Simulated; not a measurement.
# Sc7, a composed functional: a self-consistent calculation at fixed positions

Program: an electronic-structure code (development build), plane waves with its own PAW datasets. The cell is a crystal's, with a point defect. It was generated, and needn't be a real material.

## Input

Lengths are in Å, energies in eV and positions fractional. Keys for the starting density, mixing and convergence are left out.

```yaml
crystal:
  lattice:
    - [-0.036961, 4.548998, 4.425466]
    - [4.511432, -0.078358, 4.466863]
    - [4.428364, 4.507327, 0.004711]
  atoms:
    - { symbol: Sc, position: [0.021459, 0.971925, 0.999524] }
    - { symbol: Sc, position: [0.958629, 0.025932, 0.531798] }
    - { symbol: Sc, position: [0.023121, 0.463548, 0.99336] }
    - { symbol: Sc, position: [0.987093, 0.448562, 0.541846] }
    - { symbol: Sc, position: [0.520312, 0.036698, 0.96039] }
    - { symbol: Sc, position: [0.484952, 0.961034, 0.50505] }
    - { symbol: Sc, position: [0.445975, 0.47721, 0.05778] }
kpoints:
  mp_grid: { grid: [4, 4, 4], shift: [0.0, 0.5, 0.0] }
magnetization:
  spin_polarized: false
scf:
  occupations: { method: gaussian, width: 0.0705 }
  lower_state_search: "off"
hamiltonian:
  pseudopotentials: { kind: paw }
  xc:
    exchange: { pbe: { weight: 1.0, kappa: 0.747, mu: 0.241 } }
    correlation: pbesol
basis:
  ecutwfc: 420
```

## Result

- Free energy: -15008.1470 eV per cell, -2144.0210 eV per atom (its zero depends on the PAW datasets)
- Energy extrapolated to zero smearing: -15008.1305 eV per cell
- Valence electrons: 77
- k-points at the start of the run: 32
- Spin: not polarised

Electrons near each atom are the smooth valence density's integral over a sphere (radii in Å: Sc 1.40). The spheres may overlap, only waves up to 11 Å⁻¹ are summed, and the values aren't ionic charges.

| Atom | Electrons |
|---|---|
| Sc 1 | 9.63 |
| Sc 2 | 9.62 |
| Sc 3 | 9.54 |
| Sc 4 | 9.58 |
| Sc 5 | 9.60 |
| Sc 6 | 9.52 |
| Sc 7 | 9.57 |

Long-wave Fourier components of the smooth valence density, as its integral over the cell times exp(-iG·r), in electrons:

| h k l | d, Å | Re | Im |
|---|---|---|---|
| 0 1 0 | 5.272 | 8.99 | -5.98 |
| 1 0 0 | 5.208 | 9.02 | -2.20 |
| 1 1 1 | 5.153 | 8.41 | 6.23 |
| 0 0 1 | 5.145 | 8.47 | 3.86 |
| 1 0 1 | 4.566 | -8.24 | -1.20 |
| 0 1 1 | 4.487 | -7.15 | 3.02 |
| 1 1 0 | 4.444 | -7.48 | 1.21 |
| 1 -1 0 | 3.244 | -6.79 | 6.34 |
| 0 1 -1 | 3.197 | -7.25 | -4.79 |
| 1 2 1 | 3.174 | -6.39 | 6.34 |
| 2 1 1 | 3.172 | -5.48 | -6.97 |
| 1 1 2 | 3.159 | -6.48 | -6.08 |
| 1 0 -1 | 3.141 | -3.56 | -8.15 |
| 1 -1 1 | 2.771 | 5.27 | -7.93 |

This state isn't known to be the ground state.
